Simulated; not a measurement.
# CoS4Hg2Ge, LDA: a self-consistent calculation at fixed positions

Program: an electronic-structure code (development build), plane waves with its own PAW datasets. The cell is a known structure type with other elements put in, then strained and with its atoms displaced. It was generated, and needn't be a real material.

## Input

Lengths are in Å, energies in eV and positions fractional. Keys for the starting density, mixing and convergence are left out.

```yaml
crystal:
  lattice:
    - [0.0073, 5.526799, 0.031834]
    - [5.567525, 0.0073, -0.062604]
    - [2.849305, 2.735578, -5.520093]
  atoms:
    - { symbol: Co, position: [0.988629, 0.006669, 0.001316] }
    - { symbol: S, position: [0.372016, 0.39484, 0.741769] }
    - { symbol: S, position: [0.613022, 0.126065, 0.254992] }
    - { symbol: S, position: [0.86779, 0.876984, 0.720188] }
    - { symbol: S, position: [0.101849, 0.610407, 0.2641] }
    - { symbol: Hg, position: [0.761362, 0.259429, 0.488831] }
    - { symbol: Hg, position: [0.252377, 0.75535, 0.481539] }
    - { symbol: Ge, position: [0.502636, 0.485576, 0.996373] }
kpoints:
  mp_grid: { grid: [4, 4, 3], shift: [0.0, 0.5, 0.5] }
magnetization:
  spin_polarized: false
scf:
  occupations: { method: fermi_dirac }
  lower_state_search: "off"
hamiltonian:
  pseudopotentials: { kind: paw }
  xc: lda
basis:
  ecutwfc: 420
```

## Result

- Free energy: -39799.4695 eV per cell, -4974.9337 eV per atom (its zero depends on the PAW datasets)
- Energy extrapolated to zero smearing: -39799.3246 eV per cell
- Valence electrons: 95
- k-points at the start of the run: 24
- Spin: not polarised

Electrons near each atom are the smooth valence density's integral over a sphere (radii in Å: Co 1.39, S 1.32, Hg 1.40, Ge 1.40). The spheres may overlap, only waves up to 11 Å⁻¹ are summed, and the values aren't ionic charges.

| Atom | Electrons |
|---|---|
| Co 1 | 16.29 |
| S 2 | 5.44 |
| S 3 | 5.52 |
| S 4 | 5.48 |
| S 5 | 5.58 |
| Hg 6 | 19.02 |
| Hg 7 | 18.96 |
| Ge 8 | 12.94 |

Long-wave Fourier components of the smooth valence density, as its integral over the cell times exp(-iG·r), in electrons:

| h k l | d, Å | Re | Im |
|---|---|---|---|
| 0 0 1 | 5.503 | -8.11 | -3.08 |
| 0 1 1 | 5.013 | 3.63 | -2.72 |
| 1 0 0 | 4.962 | 4.26 | 1.54 |
| 0 1 0 | 4.923 | 2.24 | -1.59 |
| 1 0 1 | 4.916 | 1.15 | 0.15 |
| 1 1 1 | 3.927 | -4.74 | 1.32 |
| 1 -1 0 | 3.916 | -4.93 | 0.58 |
| 1 -1 -1 | 3.228 | 49.7 | -13.6 |
| 1 1 2 | 3.209 | 50.2 | -7.48 |
| 1 1 0 | 3.185 | 48.2 | 10.1 |
| 1 -1 1 | 3.155 | 47.2 | 14.2 |
| 0 1 2 | 3.096 | 2.44 | -2.91 |
| 1 0 -1 | 3.073 | 2.38 | 1.42 |
| 1 0 2 | 3.041 | 5.66 | 0.37 |

This state isn't known to be the ground state.
